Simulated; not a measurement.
# F4Cl4Sn4, PBEsol: a self-consistent calculation at fixed positions

Program: an electronic-structure code (development build), plane waves with its own PAW datasets. The cell is strained, with displaced atoms. It was generated, and needn't be a real material.

## Input

Lengths are in Å, energies in eV and positions fractional. Keys for the starting density, mixing and convergence are left out.

```yaml
crystal:
  lattice:
    - [6.244437, -0.015403, -0.035713]
    - [-0.010975, 4.388199, -0.024116]
    - [-0.05909, -0.056, 10.326548]
  atoms:
    - { symbol: F, position: [0.366469, 0.195492, 0.490187] }
    - { symbol: F, position: [0.078893, 0.755161, 0.014914] }
    - { symbol: F, position: [0.876634, 0.192816, 0.987702] }
    - { symbol: F, position: [0.628557, 0.75915, 0.461547] }
    - { symbol: Cl, position: [0.374804, 0.266218, 0.855811] }
    - { symbol: Cl, position: [0.118998, 0.727994, 0.39227] }
    - { symbol: Cl, position: [0.89976, 0.266354, 0.671597] }
    - { symbol: Cl, position: [0.60711, 0.766945, 0.126622] }
    - { symbol: Sn, position: [0.189609, 0.253337, 0.081523] }
    - { symbol: Sn, position: [0.272657, 0.748396, 0.571835] }
    - { symbol: Sn, position: [0.734033, 0.308416, 0.403695] }
    - { symbol: Sn, position: [0.778611, 0.702987, 0.905708] }
kpoints:
  mp_grid: { grid: [3, 4, 2], shift: [0.0, 0.0, 0.0] }
magnetization:
  spin_polarized: false
scf:
  occupations: { method: fermi_dirac, width: 0.0791 }
  lower_state_search: "off"
hamiltonian:
  pseudopotentials: { kind: paw }
  xc: pbesol
basis:
  ecutwfc: 420
```

## Result

- Free energy: -31250.2443 eV per cell, -2604.1870 eV per atom (its zero depends on the PAW datasets)
- Energy extrapolated to zero smearing: -31250.2443 eV per cell
- Valence electrons: 112
- k-points at the start of the run: 14
- Spin: not polarised

Electrons near each atom are the smooth valence density's integral over a sphere (radii in Å: F 0.96, Cl 1.28, Sn 1.40). The spheres may overlap, only waves up to 11 Å⁻¹ are summed, and the values aren't ionic charges.

| Atom | Electrons |
|---|---|
| F 1 | 6.66 |
| F 2 | 6.69 |
| F 3 | 6.68 |
| F 4 | 6.66 |
| Cl 5 | 6.14 |
| Cl 6 | 6.44 |
| Cl 7 | 6.11 |
| Cl 8 | 6.18 |
| Sn 9 | 11.97 |
| Sn 10 | 12.35 |
| Sn 11 | 11.88 |
| Sn 12 | 11.99 |

Long-wave Fourier components of the smooth valence density, as its integral over the cell times exp(-iG·r), in electrons:

| h k l | d, Å | Re | Im |
|---|---|---|---|
| 0 0 1 | 10.326 | 0.34 | -0.72 |
| 1 0 0 | 6.244 | 5.39 | 0.97 |
| 1 0 -1 | 5.370 | 15.2 | 2.42 |
| 1 0 1 | 5.316 | 16.1 | 5.75 |
| 0 0 2 | 5.163 | 42.2 | 6.52 |
| 0 1 0 | 4.388 | -3.33 | 1.00 |
| 0 1 -1 | 4.054 | 4.44 | -2.52 |
| 0 1 1 | 4.023 | -2.12 | -3.36 |
| 1 0 -2 | 4.002 | 27.1 | -0.96 |
| 1 0 2 | 3.957 | -21.7 | -7.83 |
| 1 -1 0 | 3.599 | 0.63 | -2.56 |
| 1 1 0 | 3.582 | -2.58 | -6.84 |
| 0 0 3 | 3.442 | -0.98 | -10.6 |
| 1 -1 1 | 3.401 | 25.0 | 4.59 |

This state isn't known to be the ground state.
